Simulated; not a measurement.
# Pb4S6, PBE: a self-consistent calculation at fixed positions

Program: an electronic-structure code (development build), plane waves with its own PAW datasets. The cell is a known structure type with other elements put in, then strained and with its atoms displaced. It was generated, and needn't be a real material.

## Input

Lengths are in Å, energies in eV and positions fractional. Keys for the starting density, mixing and convergence are left out.

```yaml
crystal:
  lattice:
    - [6.801961, 0.006366, 0.060515]
    - [-3.395467, 5.691308, 0.029604]
    - [-3.345124, 1.956682, 6.417894]
  atoms:
    - { symbol: Pb, position: [0.337206, 0.622019, 0.079688] }
    - { symbol: Pb, position: [0.109317, 0.848704, 0.419922] }
    - { symbol: Pb, position: [0.64178, 0.370751, 0.924861] }
    - { symbol: Pb, position: [0.863084, 0.170368, 0.566034] }
    - { symbol: S, position: [0.561774, 0.758706, 0.755723] }
    - { symbol: S, position: [0.276914, 0.077712, 0.788851] }
    - { symbol: S, position: [0.930474, 0.447992, 0.75396] }
    - { symbol: S, position: [0.449605, 0.251637, 0.261521] }
    - { symbol: S, position: [0.731405, 0.943951, 0.239105] }
    - { symbol: S, position: [0.063458, 0.582825, 0.260349] }
kpoints:
  mp_grid: { grid: [3, 4, 3], shift: [0.5, 0.5, 0.0] }
magnetization:
  spin_polarized: false
scf:
  occupations: { method: fermi_dirac, width: 0.0336 }
  lower_state_search: "off"
hamiltonian:
  pseudopotentials: { kind: paw }
  xc: pbe
basis:
  ecutwfc: 420
```

## Result

- Free energy: -53037.9557 eV per cell, -5303.7956 eV per atom (its zero depends on the PAW datasets)
- Energy extrapolated to zero smearing: -53037.9452 eV per cell
- Valence electrons: 92
- k-points at the start of the run: 18
- Spin: not polarised

Electrons near each atom are the smooth valence density's integral over a sphere (radii in Å: Pb 1.40, S 1.32). The spheres may overlap, only waves up to 11 Å⁻¹ are summed, and the values aren't ionic charges.

| Atom | Electrons |
|---|---|
| Pb 1 | 12.01 |
| Pb 2 | 12.06 |
| Pb 3 | 12.09 |
| Pb 4 | 11.99 |
| S 5 | 5.27 |
| S 6 | 5.32 |
| S 7 | 5.35 |
| S 8 | 5.29 |
| S 9 | 5.28 |
| S 10 | 5.40 |

Long-wave Fourier components of the smooth valence density, as its integral over the cell times exp(-iG·r), in electrons:

| h k l | d, Å | Re | Im |
|---|---|---|---|
| 0 0 1 | 6.426 | 0.91 | -1.33 |
| 1 0 0 | 5.631 | 1.47 | 1.05 |
| 1 -1 -1 | 5.578 | 0.77 | -0.01 |
| 0 1 0 | 5.431 | -3.55 | -0.80 |
| 1 -1 0 | 5.002 | -11.7 | -1.75 |
| 0 1 1 | 4.946 | -8.56 | -0.52 |
| 1 0 -1 | 4.942 | -12.0 | -0.79 |
| 1 0 1 | 3.765 | -31.6 | -3.58 |
| 1 -1 -2 | 3.708 | -31.7 | -1.74 |
| 0 1 -1 | 3.643 | -29.3 | 1.20 |
| 2 -1 -1 | 3.401 | 23.8 | 4.47 |
| 1 1 0 | 3.317 | 22.3 | 2.62 |
| 1 -2 -1 | 3.312 | 23.7 | 1.56 |
| 1 -1 1 | 3.224 | 1.39 | -0.53 |

This state isn't known to be the ground state.
